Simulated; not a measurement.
# Ba2Co3IrAs4O16, a composed functional: a self-consistent calculation at fixed positions

Program: an electronic-structure code (development build), plane waves with its own PAW datasets. The cell is a crystal's, with a point defect. It was generated, and needn't be a real material.

## Input

Lengths are in Å, energies in eV and positions fractional. Keys for the starting density, mixing and convergence are left out.

```yaml
crystal:
  lattice:
    - [7.594237, 4.425924, 0.030188]
    - [-2.53519, 4.432466, -0.012483]
    - [2.564778, 1.472033, 8.011345]
  atoms:
    - { symbol: Ba, position: [0.992438, 0.994989, 0.006648], spin: 0.0 }
    - { symbol: Ba, position: [0.48548, 0.476869, 0.012812], spin: 0.0 }
    - { symbol: Co, position: [0.33435, 0.490274, 0.506893], spin: 3.0 }
    - { symbol: Ir, position: [0.830571, 0.011604, 0.522212], spin: 1.0 }
    - { symbol: Co, position: [0.171213, 0.020946, 0.507913], spin: 3.0 }
    - { symbol: Co, position: [0.685478, 0.500609, 0.502085], spin: 3.0 }
    - { symbol: As, position: [0.103054, 0.497215, 0.261439], spin: 0.0 }
    - { symbol: As, position: [0.584028, 0.014224, 0.276311], spin: 0.0 }
    - { symbol: As, position: [0.424272, 0.004277, 0.721721], spin: 0.0 }
    - { symbol: As, position: [0.917183, 0.503703, 0.730911], spin: 0.0 }
    - { symbol: O, position: [0.161899, 0.493169, 0.05011], spin: 0.0 }
    - { symbol: O, position: [0.646813, 0.01275, 0.061782], spin: 0.0 }
    - { symbol: O, position: [0.347297, 0.980571, 0.935727], spin: 0.0 }
    - { symbol: O, position: [0.855405, 0.498585, 0.944919], spin: 0.0 }
    - { symbol: O, position: [0.384593, 0.843848, 0.34958], spin: 0.0 }
    - { symbol: O, position: [0.89136, 0.347763, 0.354919], spin: 0.0 }
    - { symbol: O, position: [0.222439, 0.338125, 0.348511], spin: 0.0 }
    - { symbol: O, position: [0.700431, 0.844594, 0.353343], spin: 0.0 }
    - { symbol: O, position: [0.04668, 0.812514, 0.351436], spin: 0.0 }
    - { symbol: O, position: [0.538922, 0.285684, 0.342407], spin: 0.0 }
    - { symbol: O, position: [0.128183, 0.656724, 0.648668], spin: 0.0 }
    - { symbol: O, position: [0.604667, 0.147567, 0.668883], spin: 0.0 }
    - { symbol: O, position: [0.277855, 0.151022, 0.643203], spin: 0.0 }
    - { symbol: O, position: [0.77331, 0.653147, 0.664463], spin: 0.0 }
    - { symbol: O, position: [0.468346, 0.659482, 0.641935], spin: 0.0 }
    - { symbol: O, position: [0.95946, 0.198495, 0.643011], spin: 0.0 }
kpoints:
  mp_grid: { grid: [3, 4, 3], shift: [0.5, 0.5, 0.0] }
magnetization:
  spin_polarized: true
scf:
  occupations: { method: fermi_dirac }
hamiltonian:
  pseudopotentials: { kind: paw }
  xc:
    exchange: { pbe: { weight: 1.0, kappa: 0.968, mu: 0.2023 } }
    correlation: { pbe: { weight: 1.0, beta: 0.0737 } }
basis:
  ecutwfc: 420
```

## Result

- Free energy: -67573.2556 eV per cell, -2598.9714 eV per atom (its zero depends on the PAW datasets)
- Energy extrapolated to zero smearing: -67573.0856 eV per cell
- Valence electrons: 244
- k-points at the start of the run: 18
- Spin: collinear

Electrons near each atom are the smooth valence density's integral over a sphere (radii in Å: Ba 1.40, Co 1.39, Ir 1.40, As 1.40, O 0.95). The spheres may overlap, only waves up to 11 Å⁻¹ are summed, and the values aren't ionic charges. The spin moments are the program's own, from other spheres that don't overlap.

| Atom | Electrons | Spin moment, μB |
|---|---|---|
| Ba 1 | 7.29 | 0.00 |
| Ba 2 | 7.31 | 0.00 |
| Co 3 | 16.57 | 2.38 |
| Ir 4 | 15.93 | -0.09 |
| Co 5 | 16.81 | 2.19 |
| Co 6 | 16.64 | 2.25 |
| As 7 | 16.01 | 0.00 |
| As 8 | 17.40 | 0.00 |
| As 9 | 15.98 | 0.00 |
| As 10 | 15.99 | 0.00 |
| O 11 | 5.70 | 0.00 |
| O 12 | 5.70 | 0.02 |
| O 13 | 5.69 | 0.01 |
| O 14 | 5.68 | 0.02 |
| O 15 | 5.66 | 0.10 |
| O 16 | 5.65 | 0.05 |
| O 17 | 5.79 | 0.05 |
| O 18 | 5.82 | 0.02 |
| O 19 | 5.69 | 0.01 |
| O 20 | 6.06 | 0.04 |
| O 21 | 5.62 | 0.08 |
| O 22 | 5.82 | 0.02 |
| O 23 | 5.75 | 0.09 |
| O 24 | 5.76 | 0.04 |
| O 25 | 5.66 | 0.09 |
| O 26 | 5.82 | 0.02 |

Long-wave Fourier components of the smooth valence density, as its integral over the cell times exp(-iG·r), in electrons:

| h k l | d, Å | Re | Im |
|---|---|---|---|
| 1 0 0 | 8.235 | -2.31 | -2.34 |
| 0 0 1 | 8.001 | -73.2 | 3.11 |
| 1 0 1 | 7.114 | -1.81 | 2.35 |
| 0 1 0 | 5.106 | -1.26 | -6.52 |
| 1 0 -1 | 4.940 | 4.55 | -1.04 |
| 1 1 0 | 4.358 | -21.3 | 0.98 |
| 2 0 1 | 4.328 | -15.5 | 1.27 |
| 1 -1 0 | 4.322 | -17.8 | -0.17 |
| 0 1 -1 | 4.314 | 1.57 | 2.85 |
| 0 1 1 | 4.295 | -1.79 | 3.65 |
| 1 0 2 | 4.225 | 2.11 | -3.58 |
| 1 1 1 | 4.155 | 15.8 | 6.22 |
| 1 -1 1 | 4.141 | 6.10 | 2.62 |
| 2 0 0 | 4.118 | -3.89 | -1.48 |

This state isn't known to be the ground state.
